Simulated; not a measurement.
# Ba3In2Br2O5, r2SCAN: a self-consistent calculation at fixed positions

Program: an electronic-structure code (development build), plane waves with its own PAW datasets. The cell is a known structure type with other elements put in, at an estimated volume, with no exact symmetry. It was generated, and needn't be a real material.

## Input

Lengths are in Å, energies in eV and positions fractional. Keys for the starting density, mixing and convergence are left out.

```yaml
crystal:
  lattice:
    - [0.0851165, 4.2629989, 0.01518636]
    - [4.28639018, 0.0851165, 0.04979244]
    - [2.03445923, 2.12791458, -12.88239165]
  atoms:
    - { symbol: Ba, position: [0.520778, 0.487124, 0.001354] }
    - { symbol: Ba, position: [0.345955, 0.331756, 0.314355] }
    - { symbol: Ba, position: [0.670097, 0.674469, 0.690313] }
    - { symbol: In, position: [0.082962, 0.092468, 0.841884] }
    - { symbol: In, position: [0.91998, 0.93333, 0.154706] }
    - { symbol: Br, position: [0.19846, 0.189692, 0.590364] }
    - { symbol: Br, position: [0.793366, 0.787102, 0.410091] }
    - { symbol: O, position: [0.591658, 0.08867, 0.825814] }
    - { symbol: O, position: [0.10425, 0.583161, 0.822163] }
    - { symbol: O, position: [0.442972, 0.915478, 0.179361] }
    - { symbol: O, position: [0.911579, 0.417145, 0.180189] }
    - { symbol: O, position: [0.002524, 0.99023, 0.000659] }
kpoints:
  mp_grid: { grid: [4, 4, 2], shift: [0.0, 0.5, 0.0] }
magnetization:
  spin_polarized: false
scf:
  occupations: { method: gaussian, width: 0.1024 }
  lower_state_search: "off"
hamiltonian:
  pseudopotentials: { kind: paw }
  xc: r2scan
basis:
  ecutwfc: 500
```

## Result

- Free energy: -37561.1404 eV per cell, -3130.0950 eV per atom (its zero depends on the PAW datasets)
- Energy extrapolated to zero smearing: -37561.1404 eV per cell
- Valence electrons: 100
- k-points at the start of the run: 16
- Spin: not polarised

Electrons near each atom are the smooth valence density's integral over a sphere (radii in Å: Ba 1.40, In 1.40, Br 1.40, O 0.95). The spheres may overlap, only waves up to 11 Å⁻¹ are summed, and the values aren't ionic charges.

| Atom | Electrons |
|---|---|
| Ba 1 | 7.31 |
| Ba 2 | 7.39 |
| Ba 3 | 7.39 |
| In 4 | 11.67 |
| In 5 | 11.77 |
| Br 6 | 6.17 |
| Br 7 | 6.18 |
| O 8 | 5.69 |
| O 9 | 5.68 |
| O 10 | 5.70 |
| O 11 | 5.67 |
| O 12 | 5.75 |

Long-wave Fourier components of the smooth valence density, as its integral over the cell times exp(-iG·r), in electrons:

| h k l | d, Å | Re | Im |
|---|---|---|---|
| 0 0 1 | 12.912 | 21.2 | 0.02 |
| 0 0 2 | 6.456 | -15.4 | 0.28 |
| 0 0 3 | 4.304 | -17.3 | -0.52 |
| 0 1 0 | 4.241 | 13.7 | -1.25 |
| 0 1 1 | 4.210 | 12.1 | -1.05 |
| 1 0 0 | 4.208 | 12.5 | 1.45 |
| 1 0 1 | 4.199 | 13.4 | 1.70 |
| 0 1 -1 | 3.870 | 5.33 | -0.78 |
| 1 0 -1 | 3.828 | 3.57 | 0.04 |
| 1 0 2 | 3.809 | 6.99 | -0.51 |
| 0 1 2 | 3.800 | 6.06 | -1.00 |
| 0 1 -2 | 3.335 | -7.16 | 1.72 |
| 1 0 -2 | 3.297 | -7.43 | 0.72 |
| 1 0 3 | 3.276 | -5.59 | -0.38 |

This state isn't known to be the ground state.
